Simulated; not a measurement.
# Cu2Ir4S8, a composed functional: a self-consistent calculation at fixed positions

Program: an electronic-structure code (development build), plane waves with its own PAW datasets. The cell matches entry 9009940 of the Crystallography Open Database, at 0.978 times its volume per atom.

## Input

Lengths are in Å, energies in eV and positions fractional. Keys for the starting density, mixing and convergence are left out.

```yaml
crystal:
  lattice:
    - [0.0, 6.813919, 0.0]
    - [6.813919, 0.0, 0.0]
    - [3.406959, 3.406959, -4.975913]
  atoms:
    - { symbol: Cu, position: [0.0, 0.0, 0.0] }
    - { symbol: Cu, position: [0.75, 0.25, 0.5] }
    - { symbol: Ir, position: [0.875, 0.625, 0.75] }
    - { symbol: Ir, position: [0.375, 0.625, 0.25] }
    - { symbol: Ir, position: [0.375, 0.625, 0.75] }
    - { symbol: Ir, position: [0.375, 0.125, 0.25] }
    - { symbol: S, position: [0.629, 0.391, 0.218] }
    - { symbol: S, position: [0.141, 0.403, 0.718] }
    - { symbol: S, position: [0.153, 0.391, 0.218] }
    - { symbol: S, position: [0.141, 0.879, 0.718] }
    - { symbol: S, position: [0.121, 0.859, 0.282] }
    - { symbol: S, position: [0.609, 0.371, 0.782] }
    - { symbol: S, position: [0.597, 0.859, 0.282] }
    - { symbol: S, position: [0.609, 0.847, 0.782] }
kpoints:
  mp_grid: { grid: [3, 3, 4], shift: [0.5, 0.5, 0.0] }
magnetization:
  spin_polarized: false
scf:
  occupations: { method: fermi_dirac, width: 0.0438 }
  lower_state_search: "off"
hamiltonian:
  pseudopotentials: { kind: paw }
  xc: { exchange: r2scan, correlation: pbesol }
basis:
  ecutwfc: 500
```

## Result

- Free energy: -68395.6337 eV per cell, -4885.4024 eV per atom (its zero depends on the PAW datasets)
- Energy extrapolated to zero smearing: -68395.6008 eV per cell
- Valence electrons: 154
- k-points at the start of the run: 14
- Spin: not polarised

Electrons near each atom are the smooth valence density's integral over a sphere (radii in Å: Cu 1.40, Ir 1.40, S 1.32). The spheres may overlap, only waves up to 11 Å⁻¹ are summed, and the values aren't ionic charges.

| Atom | Electrons |
|---|---|
| Cu 1 | 18.84 |
| Cu 2 | 18.84 |
| Ir 3 | 16.35 |
| Ir 4 | 16.35 |
| Ir 5 | 16.35 |
| Ir 6 | 16.35 |
| S 7 | 5.70 |
| S 8 | 5.70 |
| S 9 | 5.70 |
| S 10 | 5.70 |
| S 11 | 5.70 |
| S 12 | 5.70 |
| S 13 | 5.70 |
| S 14 | 5.70 |

Long-wave Fourier components of the smooth valence density, as its integral over the cell times exp(-iG·r), in electrons:

| h k l | d, Å | Re | Im |
|---|---|---|---|
| 0 1 0 | 5.622 | -5.26 | 5.26 |
| 0 1 1 | 5.622 | -5.26 | -5.26 |
| 1 0 0 | 5.622 | -5.26 | -5.26 |
| 1 0 1 | 5.622 | -5.26 | 5.26 |
| 1 1 0 | 3.461 | 31.2 | 0.00 |
| 1 1 2 | 3.461 | 31.2 | 0.00 |
| 1 -1 1 | 3.461 | 31.2 | 0.00 |
| 1 -1 -1 | 3.461 | 31.2 | 0.00 |
| 0 2 1 | 3.407 | 30.8 | 0.00 |
| 2 0 1 | 3.407 | 30.8 | 0.00 |
| 0 1 2 | 2.983 | 26.9 | -26.9 |
| 0 1 -1 | 2.983 | 26.9 | 26.9 |
| 1 0 2 | 2.983 | 26.9 | 26.9 |
| 1 0 -1 | 2.983 | 26.9 | -26.9 |

This state isn't known to be the ground state.
